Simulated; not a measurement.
# Rb2, PBEsol: a self-consistent calculation at fixed positions

Program: an electronic-structure code (development build), plane waves with its own PAW datasets. The cell is disordered. It was generated, and needn't be a real material.

## Input

Lengths are in Å, energies in eV and positions fractional. Keys for the starting density, mixing and convergence are left out.

```yaml
crystal:
  lattice:
    - [6.574262, -1.084851, -0.291398]
    - [1.070627, 6.540406, -0.679322]
    - [0.374546, 0.34822, 5.222501]
  atoms:
    - { symbol: Rb, position: [0.152703, 0.453424, 0.760513] }
    - { symbol: Rb, position: [0.654297, 0.05817, 0.248302] }
kpoints:
  mp_grid: { grid: [3, 3, 4], shift: [0.5, 0.5, 0.0] }
magnetization:
  spin_polarized: false
scf:
  occupations: { method: fermi_dirac }
  lower_state_search: "off"
hamiltonian:
  pseudopotentials: { kind: paw }
  xc: pbesol
basis:
  ecutwfc: 420
```

## Result

- Free energy: -6433.8443 eV per cell, -3216.9222 eV per atom (its zero depends on the PAW datasets)
- Energy extrapolated to zero smearing: -6433.8065 eV per cell
- Valence electrons: 18
- k-points at the start of the run: 19
- Spin: not polarised

Electrons near each atom are the smooth valence density's integral over a sphere (radii in Å: Rb 1.40). The spheres may overlap, only waves up to 11 Å⁻¹ are summed, and the values aren't ionic charges.

| Atom | Electrons |
|---|---|
| Rb 1 | 7.42 |
| Rb 2 | 7.42 |

Long-wave Fourier components of the smooth valence density, as its integral over the cell times exp(-iG·r), in electrons:

| h k l | d, Å | Re | Im |
|---|---|---|---|
| 1 0 0 | 6.669 | 0.06 | 0.04 |
| 0 1 0 | 6.660 | -0.17 | -4.73 |
| 0 0 1 | 5.245 | 0.50 | -0.01 |
| 1 1 0 | 4.721 | -6.28 | 9.80 |
| 1 -1 0 | 4.704 | -6.98 | 9.32 |
| 0 1 -1 | 4.171 | 0.09 | 10.6 |
| 1 0 1 | 4.155 | 9.49 | 6.20 |
| 1 0 -1 | 4.091 | -9.02 | -6.63 |
| 0 1 1 | 4.072 | -0.69 | -10.7 |
| 1 -1 1 | 3.554 | -2.04 | 2.90 |
| 1 1 -1 | 3.520 | -2.03 | 2.98 |
| 1 1 1 | 3.498 | 1.48 | -2.46 |
| 1 -1 -1 | 3.453 | 1.70 | -2.15 |
| 2 0 0 | 3.334 | -3.31 | -8.84 |

This state isn't known to be the ground state.
